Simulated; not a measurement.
# YTe, PBE0: a self-consistent calculation at fixed positions

Program: an electronic-structure code (development build), plane waves with its own PAW datasets. The cell matches entry 9008769 of the Crystallography Open Database, at 1.033 times its volume per atom.

## Input

Lengths are in Å, energies in eV and positions fractional. Keys for the starting density, mixing and convergence are left out.

```yaml
crystal:
  lattice:
    - [0.0, 3.080767, 3.080767]
    - [3.080767, 0.0, 3.080767]
    - [3.080767, 3.080767, 0.0]
  atoms:
    - { symbol: "Y", position: [0.0, 0.0, 0.0] }
    - { symbol: Te, position: [0.5, 0.5, 0.5] }
kpoints:
  mp_grid: { grid: [3, 3, 3], shift: [0, 0, 0] }
magnetization:
  spin_polarized: false
scf:
  occupations: { method: gaussian, width: 0.0245 }
hamiltonian:
  pseudopotentials: { kind: paw }
  xc: pbe0
basis:
  ecutwfc: 420
```

## Result

The hybrid ran on the mesh above. Its free energy and density were then corrected to a 5×5×5 mesh, by adding the change that a PBE run showed between the two meshes.

- Free energy: -10837.2436 eV per cell, -5418.6218 eV per atom (its zero depends on the PAW datasets)
- Valence electrons: 27
- k-points at the start of the run: 4
- Spin: not polarised

Electrons near each atom are the smooth valence density's integral over a sphere (radii in Å: Y 1.40, Te 1.40). The spheres may overlap, only waves up to 11 Å⁻¹ are summed, and the values aren't ionic charges.

| Atom | Electrons |
|---|---|
| Y 1 | 8.81 |
| Te 2 | 14.28 |

Long-wave Fourier components of the smooth valence density, as its integral over the cell times exp(-iG·r), in electrons:

| h k l | d, Å | Re | Im |
|---|---|---|---|
| 0 0 1 | 3.557 | -4.59 | 0.00 |
| 0 1 0 | 3.557 | -4.59 | 0.00 |
| 1 0 0 | 3.557 | -4.59 | 0.00 |
| 1 1 1 | 3.557 | -4.59 | 0.00 |
| 0 1 1 | 3.081 | 14.9 | 0.00 |
| 1 0 1 | 3.081 | 14.9 | 0.00 |
| 1 1 0 | 3.081 | 14.9 | 0.00 |
| 0 1 -1 | 2.178 | 10.0 | 0.00 |
| 1 0 -1 | 2.178 | 10.0 | 0.00 |
| 1 1 2 | 2.178 | 10.0 | 0.00 |
| 1 2 1 | 2.178 | 10.0 | 0.00 |
| 1 -1 0 | 2.178 | 10.0 | 0.00 |
| 2 1 1 | 2.178 | 10.0 | 0.00 |
| 0 1 2 | 1.858 | -2.91 | 0.00 |

This state isn't known to be the ground state.
